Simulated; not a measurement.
# AgSb, r2SCAN: a self-consistent calculation at fixed positions

Program: an electronic-structure code (development build), plane waves with its own PAW datasets. The cell is a known structure type with other elements put in, then strained and with its atoms displaced. It was generated, and needn't be a real material.

## Input

Lengths are in Å, energies in eV and positions fractional. Keys for the starting density, mixing and convergence are left out.

```yaml
crystal:
  lattice:
    - [-0.057462, 2.875269, 2.937544]
    - [2.988085, -0.074149, 2.954231]
    - [2.964704, 2.868575, -0.050768]
  atoms:
    - { symbol: Ag, position: [0.968371, 0.040583, 0.054163] }
    - { symbol: Sb, position: [0.54533, 0.413476, 0.588071] }
kpoints:
  mp_grid: { grid: [5, 5, 5], shift: [0.0, 0.5, 0.0] }
magnetization:
  spin_polarized: false
scf:
  occupations: { method: fermi_dirac, width: 0.0122 }
  lower_state_search: "off"
hamiltonian:
  pseudopotentials: { kind: paw }
  xc: r2scan
basis:
  ecutwfc: 500
```

## Result

- Free energy: -14102.2756 eV per cell, -7051.1378 eV per atom (its zero depends on the PAW datasets)
- Energy extrapolated to zero smearing: -14102.2751 eV per cell
- Valence electrons: 34
- k-points at the start of the run: 63
- Spin: not polarised

Electrons near each atom are the smooth valence density's integral over a sphere (radii in Å: Ag 1.40, Sb 1.40). The spheres may overlap, only waves up to 11 Å⁻¹ are summed, and the values aren't ionic charges.

| Atom | Electrons |
|---|---|
| Ag 1 | 18.09 |
| Sb 2 | 13.03 |

Long-wave Fourier components of the smooth valence density, as its integral over the cell times exp(-iG·r), in electrons:

| h k l | d, Å | Re | Im |
|---|---|---|---|
| 0 1 0 | 3.464 | 4.95 | -8.63 |
| 1 0 0 | 3.436 | 4.10 | 5.50 |
| 0 0 1 | 3.426 | 4.66 | 0.55 |
| 1 1 1 | 3.349 | 3.31 | -2.45 |
| 0 1 1 | 3.004 | 19.2 | -7.20 |
| 1 1 0 | 2.970 | 20.9 | 1.51 |
| 1 0 1 | 2.908 | 17.9 | -8.05 |
| 1 0 -1 | 2.125 | 13.8 | 6.31 |
| 1 -1 0 | 2.119 | 12.3 | -0.64 |
| 0 1 -1 | 2.102 | 11.7 | 6.26 |
| 1 2 1 | 2.100 | 13.1 | -3.88 |
| 1 1 2 | 2.061 | 10.5 | -10.4 |
| 2 1 1 | 2.054 | 13.6 | -5.00 |
| 1 -1 -1 | 1.820 | 0.09 | 6.61 |

This state isn't known to be the ground state.
